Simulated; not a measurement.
# YBAu3, PBEsol: a self-consistent calculation at fixed positions

Program: an electronic-structure code (development build), plane waves with its own PAW datasets. The cell is a known structure type with other elements put in, then strained and with its atoms displaced. It was generated, and needn't be a real material.

## Input

Lengths are in Å, energies in eV and positions fractional. Keys for the starting density, mixing and convergence are left out.

```yaml
crystal:
  lattice:
    - [4.559653, -0.055026, -0.01067]
    - [-0.055026, 4.584397, -0.086235]
    - [-0.01067, -0.086235, 4.258598]
  atoms:
    - { symbol: "Y", position: [0.004687, 0.03082, 0.029489] }
    - { symbol: B, position: [0.51361, 0.503811, 0.538976] }
    - { symbol: Au, position: [0.956275, 0.548258, 0.495027] }
    - { symbol: Au, position: [0.548593, 0.048505, 0.478557] }
    - { symbol: Au, position: [0.502698, 0.548439, 0.109886] }
kpoints:
  mp_grid: { grid: [4, 4, 4], shift: [0.5, 0.5, 0.0] }
magnetization:
  spin_polarized: false
scf:
  occupations: { method: gaussian, width: 0.0133 }
  lower_state_search: "off"
hamiltonian:
  pseudopotentials: { kind: paw }
  xc: pbesol
basis:
  ecutwfc: 420
```

## Result

- Free energy: -42968.9906 eV per cell, -8593.7981 eV per atom (its zero depends on the PAW datasets)
- Energy extrapolated to zero smearing: -42968.9903 eV per cell
- Valence electrons: 71
- k-points at the start of the run: 32
- Spin: not polarised

Electrons near each atom are the smooth valence density's integral over a sphere (radii in Å: Y 1.40, B 1.15, Au 1.40). The spheres may overlap, only waves up to 11 Å⁻¹ are summed, and the values aren't ionic charges.

| Atom | Electrons |
|---|---|
| Y 1 | 8.79 |
| B 2 | 3.44 |
| Au 3 | 18.09 |
| Au 4 | 18.07 |
| Au 5 | 18.28 |

Long-wave Fourier components of the smooth valence density, as its integral over the cell times exp(-iG·r), in electrons:

| h k l | d, Å | Re | Im |
|---|---|---|---|
| 0 1 0 | 4.581 | -9.22 | 3.15 |
| 1 0 0 | 4.559 | -9.64 | 8.92 |
| 0 0 1 | 4.256 | -12.9 | -12.7 |
| 1 -1 0 | 3.271 | -3.91 | -2.47 |
| 1 1 0 | 3.193 | -3.84 | 2.20 |
| 0 1 -1 | 3.181 | -3.94 | -3.07 |
| 1 0 -1 | 3.120 | -3.53 | -14.5 |
| 1 0 1 | 3.102 | -2.21 | 0.53 |
| 0 1 1 | 3.059 | -0.52 | 6.47 |
| 1 -1 1 | 2.624 | 31.2 | 3.45 |
| 1 1 -1 | 2.593 | 30.1 | -4.05 |
| 1 -1 -1 | 2.564 | 26.9 | 13.4 |
| 1 1 1 | 2.517 | 26.4 | -14.0 |
| 0 2 0 | 2.290 | 25.3 | -16.2 |

This state isn't known to be the ground state.
